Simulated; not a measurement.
# W2Cl8S2, r2SCAN +U: a self-consistent calculation at fixed positions

Program: an electronic-structure code (development build), plane waves with its own PAW datasets. The cell is a slab in vacuum. It was generated, and needn't be a real material.

## Input

Lengths are in Å, energies in eV and positions fractional. Keys for the starting density, mixing and convergence are left out.

```yaml
crystal:
  lattice:
    - [6.25526, 0.0, 0.0]
    - [0.433514, 6.667026, 0.0]
    - [0.0, 0.0, 23.27399998]
  atoms:
    - { symbol: W, position: [0.054293, 0.189894, 0.3880618] }
    - { symbol: W, position: [0.597796, 0.564566, 0.53284271] }
    - { symbol: Cl, position: [0.66873, 0.962644, 0.6347856] }
    - { symbol: Cl, position: [0.551865, 0.455556, 0.6140891] }
    - { symbol: Cl, position: [0.912633, 0.195301, 0.48981328] }
    - { symbol: Cl, position: [0.746499, 0.545531, 0.43484984] }
    - { symbol: S, position: [0.269853, 0.94414, 0.3671459] }
    - { symbol: S, position: [0.394067, 0.810311, 0.55800444] }
    - { symbol: Cl, position: [0.40446, 0.41572, 0.3652144] }
    - { symbol: Cl, position: [0.253333, 0.320341, 0.5562129] }
    - { symbol: Cl, position: [0.636892, 0.068147, 0.42756491] }
    - { symbol: Cl, position: [0.037702, 0.688925, 0.49737511] }
kpoints:
  mp_grid: { grid: [3, 3, 1], shift: [0.5, 0.5, 0.0] }
magnetization:
  spin_polarized: false
scf:
  occupations: { method: fermi_dirac }
  lower_state_search: "off"
hamiltonian:
  pseudopotentials: { kind: paw }
  xc: r2scan
  hubbard:
    projectors: all-electron-ortho-atomic
    sites: [{ species: W, l: d, u_eff: 3.71 }]
efield:
  axis: 3
  dipole_correction: true
basis:
  ecutwfc: 500
```

## Result

- Free energy: -31263.0872 eV per cell, -2605.2573 eV per atom (its zero depends on the PAW datasets)
- Energy extrapolated to zero smearing: -31263.0034 eV per cell
- Valence electrons: 96
- k-points at the start of the run: 5
- Spin: not polarised

Electrons near each atom are the smooth valence density's integral over a sphere (radii in Å: W 1.40, Cl 1.28, S 1.32). The spheres may overlap, only waves up to 11 Å⁻¹ are summed, and the values aren't ionic charges.

| Atom | Electrons |
|---|---|
| W 1 | 12.09 |
| W 2 | 12.59 |
| Cl 3 | 6.04 |
| Cl 4 | 6.45 |
| Cl 5 | 6.12 |
| Cl 6 | 6.24 |
| S 7 | 5.35 |
| S 8 | 5.33 |
| Cl 9 | 6.10 |
| Cl 10 | 6.08 |
| Cl 11 | 6.08 |
| Cl 12 | 6.11 |

Eigenvalues of the Hubbard occupation matrices (for one spin):

- W 1 5d: 0.11 0.31 0.36 0.44 0.96
- W 2 5d: 0.24 0.29 0.40 0.46 0.82

Long-wave Fourier components of the smooth valence density, as the integral over the cell of the density times exp(-iG·r), in electrons:

| h k l | d, Å | Re | Im |
|---|---|---|---|
| 0 0 1 | 23.274 | -80.8 | -7.73 |
| 0 0 2 | 11.637 | 44.2 | 9.87 |
| 0 0 3 | 7.758 | -6.93 | -4.82 |
| 0 1 0 | 6.667 | -7.89 | -9.44 |
| 0 1 1 | 6.409 | -0.34 | 2.14 |
| 0 1 -1 | 6.409 | 18.5 | 10.6 |
| 1 0 0 | 6.242 | -9.87 | 4.69 |
| 1 0 1 | 6.029 | -0.36 | -16.0 |
| 1 0 -1 | 6.029 | 14.8 | 4.93 |
| 0 0 4 | 5.819 | -13.6 | -4.27 |
| 0 1 2 | 5.785 | 2.49 | 9.32 |
| 0 1 -2 | 5.785 | -25.4 | -7.03 |
| 1 0 2 | 5.501 | 6.36 | 24.0 |
| 1 0 -2 | 5.501 | -8.50 | -9.52 |

This state isn't known to be the ground state.
